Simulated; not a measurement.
# Pd4As4Re4, r2SCAN: a self-consistent calculation at fixed positions

Program: an electronic-structure code (development build), plane waves with its own PAW datasets. The cell is a known structure type with other elements put in, at an estimated volume. It was generated, and needn't be a real material.

## Input

Lengths are in Å, energies in eV and positions fractional. Keys for the starting density, mixing and convergence are left out.

```yaml
crystal:
  lattice:
    - [5.743876, 0.0, 0.0]
    - [0.0, 5.743876, 0.0]
    - [0.0, 0.0, 5.743876]
  atoms:
    - { symbol: Pd, position: [0.9939, 0.9939, 0.9939] }
    - { symbol: Pd, position: [0.5061, 0.0061, 0.4939] }
    - { symbol: Pd, position: [0.4939, 0.5061, 0.0061] }
    - { symbol: Pd, position: [0.0061, 0.4939, 0.5061] }
    - { symbol: As, position: [0.61403, 0.61403, 0.61403] }
    - { symbol: As, position: [0.88597, 0.38597, 0.11403] }
    - { symbol: As, position: [0.11403, 0.88597, 0.38597] }
    - { symbol: As, position: [0.38597, 0.11403, 0.88597] }
    - { symbol: Re, position: [0.3838, 0.3838, 0.3838] }
    - { symbol: Re, position: [0.1162, 0.6162, 0.8838] }
    - { symbol: Re, position: [0.8838, 0.1162, 0.6162] }
    - { symbol: Re, position: [0.6162, 0.8838, 0.1162] }
kpoints:
  mp_grid: { grid: [3, 3, 3], shift: [0.0, 0.0, 0.0] }
magnetization:
  spin_polarized: false
scf:
  occupations: { method: fermi_dirac }
  lower_state_search: "off"
hamiltonian:
  pseudopotentials: { kind: paw }
  xc: r2scan
basis:
  ecutwfc: 500
```

## Result

- Free energy: -90910.4268 eV per cell, -7575.8689 eV per atom (its zero depends on the PAW datasets)
- Energy extrapolated to zero smearing: -90910.2310 eV per cell
- Valence electrons: 192
- k-points at the start of the run: 4
- Spin: not polarised

Electrons near each atom are the smooth valence density's integral over a sphere (radii in Å: Pd 1.40, As 1.40, Re 1.40). The spheres may overlap, only waves up to 11 Å⁻¹ are summed, and the values aren't ionic charges.

| Atom | Electrons |
|---|---|
| Pd 1 | 18.20 |
| Pd 2 | 18.20 |
| Pd 3 | 18.20 |
| Pd 4 | 18.20 |
| As 5 | 14.62 |
| As 6 | 14.62 |
| As 7 | 14.62 |
| As 8 | 14.62 |
| Re 9 | 14.01 |
| Re 10 | 14.01 |
| Re 11 | 14.01 |
| Re 12 | 14.01 |

Long-wave Fourier components of the smooth valence density, as its integral over the cell times exp(-iG·r), in electrons:

| h k l | d, Å | Re | Im |
|---|---|---|---|
| 0 1 1 | 4.061 | 0.00 | -0.10 |
| 0 1 -1 | 4.061 | 0.00 | -0.10 |
| 1 0 1 | 4.061 | 0.00 | -0.10 |
| 1 0 -1 | 4.061 | 0.00 | 0.10 |
| 1 1 0 | 4.061 | 0.00 | -0.10 |
| 1 -1 0 | 4.061 | 0.00 | -0.10 |
| 1 1 1 | 3.316 | 16.3 | -1.41 |
| 1 1 -1 | 3.316 | 16.3 | 1.41 |
| 1 -1 1 | 3.316 | 16.3 | 1.41 |
| 1 -1 -1 | 3.316 | 16.3 | -1.41 |
| 0 0 2 | 2.872 | 54.0 | 0.00 |
| 0 2 0 | 2.872 | 54.0 | 0.00 |
| 2 0 0 | 2.872 | 54.0 | 0.00 |
| 0 1 2 | 2.569 | 0.00 | 9.77 |

This state isn't known to be the ground state.
